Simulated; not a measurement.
# Os2O4, PBE: a self-consistent calculation at fixed positions

Program: an electronic-structure code (development build), plane waves with its own PAW datasets. The cell is a known structure type with other elements put in, at an estimated volume. It was generated, and needn't be a real material.

## Input

Lengths are in Å, energies in eV and positions fractional. Keys for the starting density, mixing and convergence are left out.

```yaml
crystal:
  lattice:
    - [4.6829832, 0.0, 0.0]
    - [0.0, 4.6829832, 0.0]
    - [0.0, 0.0, 3.07836686]
  atoms:
    - { symbol: Os, position: [0.0, 0.0, 0.0], spin: 0.07 }
    - { symbol: Os, position: [0.5, 0.5, 0.5], spin: 0.07 }
    - { symbol: O, position: [0.304, 0.304, 0.0] }
    - { symbol: O, position: [0.696, 0.696, 0.0] }
    - { symbol: O, position: [0.804, 0.196, 0.5] }
    - { symbol: O, position: [0.196, 0.804, 0.5] }
kpoints:
  mp_grid: { grid: [4, 4, 6], shift: [0.0, 0.0, 0.0] }
magnetization:
  spin_polarized: true
scf:
  occupations: { method: fermi_dirac }
hamiltonian:
  pseudopotentials: { kind: paw }
  xc: pbe
basis:
  ecutwfc: 420
```

## Result

- Free energy: -25034.1769 eV per cell, -4172.3628 eV per atom (its zero depends on the PAW datasets)
- Valence electrons: 56
- Spin: collinear
- Total spin moment of the cell: about 0.0 μB

Electrons near each atom are the smooth valence density's integral over a sphere (radii in Å: Os 1.40, O 0.95). The spheres may overlap, only waves up to 11 Å⁻¹ are summed, and the values aren't ionic charges. The spin moments are the program's own, from other spheres that don't overlap.

| Atom | Electrons | Spin moment, μB |
|---|---|---|
| Os 1 | 15.26 | -0.17 |
| Os 2 | 15.26 | 0.17 |
| O 3 | 5.74 | 0.01 |
| O 4 | 5.74 | 0.01 |
| O 5 | 5.74 | -0.01 |
| O 6 | 5.74 | -0.01 |

Long-wave Fourier components of the smooth valence density, as its integral over the cell times exp(-iG·r), in electrons:

| h k l | d, Å | Re | Im |
|---|---|---|---|
| 1 1 0 | 3.311 | 21.6 | 0.00 |
| 1 -1 0 | 3.311 | 21.6 | 0.00 |
| 0 1 1 | 2.572 | 9.86 | 0.00 |
| 0 1 -1 | 2.572 | 9.86 | 0.00 |
| 1 0 1 | 2.572 | 9.86 | 0.00 |
| 1 0 -1 | 2.572 | 9.86 | 0.00 |
| 0 2 0 | 2.341 | 2.18 | 0.00 |
| 2 0 0 | 2.341 | 2.18 | 0.00 |
| 1 1 1 | 2.255 | -12.2 | 0.00 |
| 1 1 -1 | 2.255 | -12.2 | 0.00 |
| 1 -1 1 | 2.255 | 12.2 | 0.00 |
| 1 -1 -1 | 2.255 | 12.2 | 0.00 |
| 1 2 0 | 2.094 | 7.59 | 0.00 |
| 1 -2 0 | 2.094 | -7.59 | 0.00 |

This state isn't known to be the ground state.
